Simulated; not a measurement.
# Mg2Mo2N4, a composed functional: a self-consistent calculation at fixed positions

Program: an electronic-structure code (development build), plane waves with its own PAW datasets. The cell is strained, with displaced atoms. It was generated, and needn't be a real material.

## Input

Lengths are in Å, energies in eV and positions fractional. Keys for the starting density, mixing and convergence are left out.

```yaml
crystal:
  lattice:
    - [2.964302, -0.031689, 0.02602]
    - [-1.50959, 2.536639, -0.006395]
    - [0.094308, 0.027683, 10.566557]
  atoms:
    - { symbol: Mg, position: [0.99444, 0.981688, 0.997649] }
    - { symbol: Mg, position: [0.004763, 0.988427, 0.502381] }
    - { symbol: Mo, position: [0.329102, 0.665293, 0.753041] }
    - { symbol: Mo, position: [0.666621, 0.331346, 0.249546] }
    - { symbol: "N", position: [0.344917, 0.658259, 0.140168] }
    - { symbol: "N", position: [0.656837, 0.324012, 0.63481] }
    - { symbol: "N", position: [0.334309, 0.666939, 0.367449] }
    - { symbol: "N", position: [0.685733, 0.332091, 0.861028] }
kpoints:
  mp_grid: { grid: [7, 7, 2], shift: [0.5, 0.0, 0.5] }
magnetization:
  spin_polarized: false
scf:
  occupations: { method: fermi_dirac }
  lower_state_search: "off"
hamiltonian:
  pseudopotentials: { kind: paw }
  xc: { exchange: r2scan, correlation: pbesol }
basis:
  ecutwfc: 500
```

## Result

- Free energy: -15358.4709 eV per cell, -1919.8089 eV per atom (its zero depends on the PAW datasets)
- Energy extrapolated to zero smearing: -15358.4664 eV per cell
- Valence electrons: 68
- k-points at the start of the run: 49
- Spin: not polarised

Electrons near each atom are the smooth valence density's integral over a sphere (radii in Å: Mg 1.40, Mo 1.40, N 1.02). The spheres may overlap, only waves up to 11 Å⁻¹ are summed, and the values aren't ionic charges.

| Atom | Electrons |
|---|---|
| Mg 1 | 9.39 |
| Mg 2 | 9.49 |
| Mo 3 | 13.40 |
| Mo 4 | 13.35 |
| N 5 | 5.16 |
| N 6 | 5.11 |
| N 7 | 5.10 |
| N 8 | 5.20 |

Long-wave Fourier components of the smooth valence density, as the integral over the cell of the density times exp(-iG·r), in electrons:

| h k l | d, Å | Re | Im |
|---|---|---|---|
| 0 0 1 | 10.565 | 0.00 | 0.30 |
| 0 0 2 | 5.283 | -7.76 | 0.38 |
| 0 0 3 | 3.522 | -1.05 | 0.63 |
| 0 0 4 | 2.641 | 14.7 | -0.17 |
| 1 -1 0 | 2.579 | 0.53 | -0.84 |
| 1 0 0 | 2.531 | 0.99 | 0.15 |
| 0 1 0 | 2.520 | 0.93 | 0.99 |
| 1 -1 1 | 2.513 | -2.97 | 0.10 |
| 1 -1 -1 | 2.498 | 2.97 | 0.78 |
| 1 0 1 | 2.471 | 3.30 | 1.22 |
| 0 1 1 | 2.455 | -3.17 | 0.60 |
| 1 0 -1 | 2.451 | -2.87 | 0.02 |
| 0 1 -1 | 2.449 | 2.76 | 0.02 |
| 1 -1 2 | 2.329 | 18.6 | -1.85 |

This state isn't known to be the ground state.
